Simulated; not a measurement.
# S4Fe2K2, a composed functional: a self-consistent calculation at fixed positions

Program: an electronic-structure code (development build), plane waves with its own PAW datasets. The cell matches entry 1527168 of the Crystallography Open Database, at 1.012 times its volume per atom.

## Input

Lengths are in Å, energies in eV and positions fractional. Keys for the starting density, mixing and convergence are left out.

```yaml
crystal:
  lattice:
    - [3.53913568, 5.66261708, 0.0]
    - [3.53913568, -5.66261708, 0.0]
    - [2.07477688, 0.0, -5.00895629]
  atoms:
    - { symbol: S, position: [0.306, 0.084, 0.9] }
    - { symbol: S, position: [0.916, 0.694, 0.6] }
    - { symbol: S, position: [0.694, 0.916, 0.1] }
    - { symbol: S, position: [0.084, 0.306, 0.4] }
    - { symbol: Fe, position: [0.992, 0.008, 0.75] }
    - { symbol: Fe, position: [0.008, 0.992, 0.25] }
    - { symbol: K, position: [0.355, 0.645, 0.75] }
    - { symbol: K, position: [0.645, 0.355, 0.25] }
kpoints:
  mp_grid: { grid: [3, 3, 4], shift: [0.0, 0.0, 0.0] }
magnetization:
  spin_polarized: false
scf:
  occupations: { method: fermi_dirac, width: 0.0275 }
  lower_state_search: "off"
hamiltonian:
  pseudopotentials: { kind: paw }
  xc: { exchange: r2scan, correlation: pbe }
basis:
  ecutwfc: 500
```

## Result

- Free energy: -15684.1914 eV per cell, -1960.5239 eV per atom (its zero depends on the PAW datasets)
- Energy extrapolated to zero smearing: -15684.1784 eV per cell
- Valence electrons: 74
- k-points at the start of the run: 14
- Spin: not polarised

Electrons near each atom are the smooth valence density's integral over a sphere (radii in Å: S 1.32, Fe 1.40, K 1.40). The spheres may overlap, only waves up to 11 Å⁻¹ are summed, and the values aren't ionic charges.

| Atom | Electrons |
|---|---|
| S 1 | 5.35 |
| S 2 | 5.35 |
| S 3 | 5.35 |
| S 4 | 5.35 |
| Fe 5 | 15.94 |
| Fe 6 | 15.94 |
| K 7 | 7.81 |
| K 8 | 7.81 |

Long-wave Fourier components of the smooth valence density, as its integral over the cell times exp(-iG·r), in electrons:

| h k l | d, Å | Re | Im |
|---|---|---|---|
| 0 1 0 | 5.663 | 24.7 | 0.00 |
| 1 0 0 | 5.663 | 24.7 | 0.00 |
| 1 -1 0 | 5.663 | 28.3 | 0.00 |
| 0 1 1 | 4.580 | -2.93 | 0.00 |
| 1 0 1 | 4.580 | 2.93 | 0.00 |
| 1 -1 1 | 3.752 | -5.80 | 0.00 |
| 1 -1 -1 | 3.752 | 5.80 | 0.00 |
| 1 1 0 | 3.270 | 25.5 | 0.00 |
| 1 -2 0 | 3.269 | 31.3 | 0.00 |
| 2 -1 0 | 3.269 | 31.3 | 0.00 |
| 0 1 -1 | 3.255 | 14.8 | 0.00 |
| 1 0 -1 | 3.255 | -14.8 | 0.00 |
| 1 -2 -1 | 3.014 | 4.55 | 0.00 |
| 2 -1 1 | 3.014 | -4.55 | 0.00 |

This state isn't known to be the ground state.
